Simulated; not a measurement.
# C6Ti2Ga2, LC-ωPBE: a self-consistent calculation at fixed positions

Program: an electronic-structure code (development build), plane waves with its own PAW datasets. The cell is a known structure type with other elements put in, at an estimated volume. It was generated, and needn't be a real material.

## Input

Lengths are in Å, energies in eV and positions fractional. Keys for the starting density, mixing and convergence are left out.

```yaml
crystal:
  lattice:
    - [2.508494, 4.344839, 0.0]
    - [-2.508494, 4.344839, 0.0]
    - [0.0, -2.896555, 5.350749]
  atoms:
    - { symbol: C, position: [0.95163, 0.25, 0.75] }
    - { symbol: C, position: [0.54837, 0.95163, 0.75] }
    - { symbol: C, position: [0.25, 0.54837, 0.75] }
    - { symbol: C, position: [0.04837, 0.75, 0.25] }
    - { symbol: C, position: [0.45163, 0.04837, 0.25] }
    - { symbol: C, position: [0.75, 0.45163, 0.25] }
    - { symbol: Ti, position: [0.0, 0.0, 0.0] }
    - { symbol: Ti, position: [0.5, 0.5, 0.5] }
    - { symbol: Ga, position: [0.25, 0.25, 0.75] }
    - { symbol: Ga, position: [0.75, 0.75, 0.25] }
kpoints:
  mp_grid: { grid: [3, 3, 2], shift: [0, 0, 0] }
magnetization:
  spin_polarized: false
scf:
  occupations: { method: fermi_dirac }
hamiltonian:
  pseudopotentials: { kind: paw }
  xc: lc_wpbe
total_charge: 1
basis:
  ecutwfc: 420
```

## Result

The hybrid ran on the mesh above. Its free energy and density were then corrected to a 4×4×4 mesh, by adding the change that a PBE run showed between the two meshes.

- Free energy: -14045.6189 eV per cell, -1404.5619 eV per atom (its zero depends on the PAW datasets)
- Valence electrons: 73
- k-points at the start of the run: 8
- Spin: not polarised

Electrons near each atom are the smooth valence density's integral over a sphere (radii in Å: C 1.06, Ti 1.40, Ga 1.40). The spheres may overlap, only waves up to 11 Å⁻¹ are summed, and the values aren't ionic charges.

| Atom | Electrons |
|---|---|
| C 1 | 4.05 |
| C 2 | 4.06 |
| C 3 | 4.05 |
| C 4 | 4.05 |
| C 5 | 4.06 |
| C 6 | 4.05 |
| Ti 7 | 10.92 |
| Ti 8 | 10.92 |
| Ga 9 | 15.30 |
| Ga 10 | 15.30 |

Long-wave Fourier components of the smooth valence density, as its integral over the cell times exp(-iG·r), in electrons:

| h k l | d, Å | Re | Im |
|---|---|---|---|
| 0 1 -1 | 3.821 | -5.64 | 0.00 |
| 1 1 0 | 3.821 | -5.66 | 0.00 |
| 1 0 -1 | 3.821 | -5.64 | 0.00 |
| 1 1 -2 | 2.948 | 34.0 | 0.00 |
| 0 1 1 | 2.948 | 34.0 | 0.00 |
| 1 0 1 | 2.948 | 34.0 | 0.00 |
| 0 0 2 | 2.675 | -16.4 | 0.00 |
| 1 2 -1 | 2.509 | 23.0 | 0.00 |
| 1 -1 0 | 2.509 | 23.0 | 0.00 |
| 2 1 -1 | 2.509 | 23.0 | 0.00 |
| 1 2 0 | 2.271 | -7.93 | 0.00 |
| 1 2 -2 | 2.271 | 7.92 | 0.00 |
| 1 -1 1 | 2.271 | -7.95 | 0.00 |
| 1 -1 -1 | 2.271 | 7.95 | 0.00 |

This state isn't known to be the ground state.
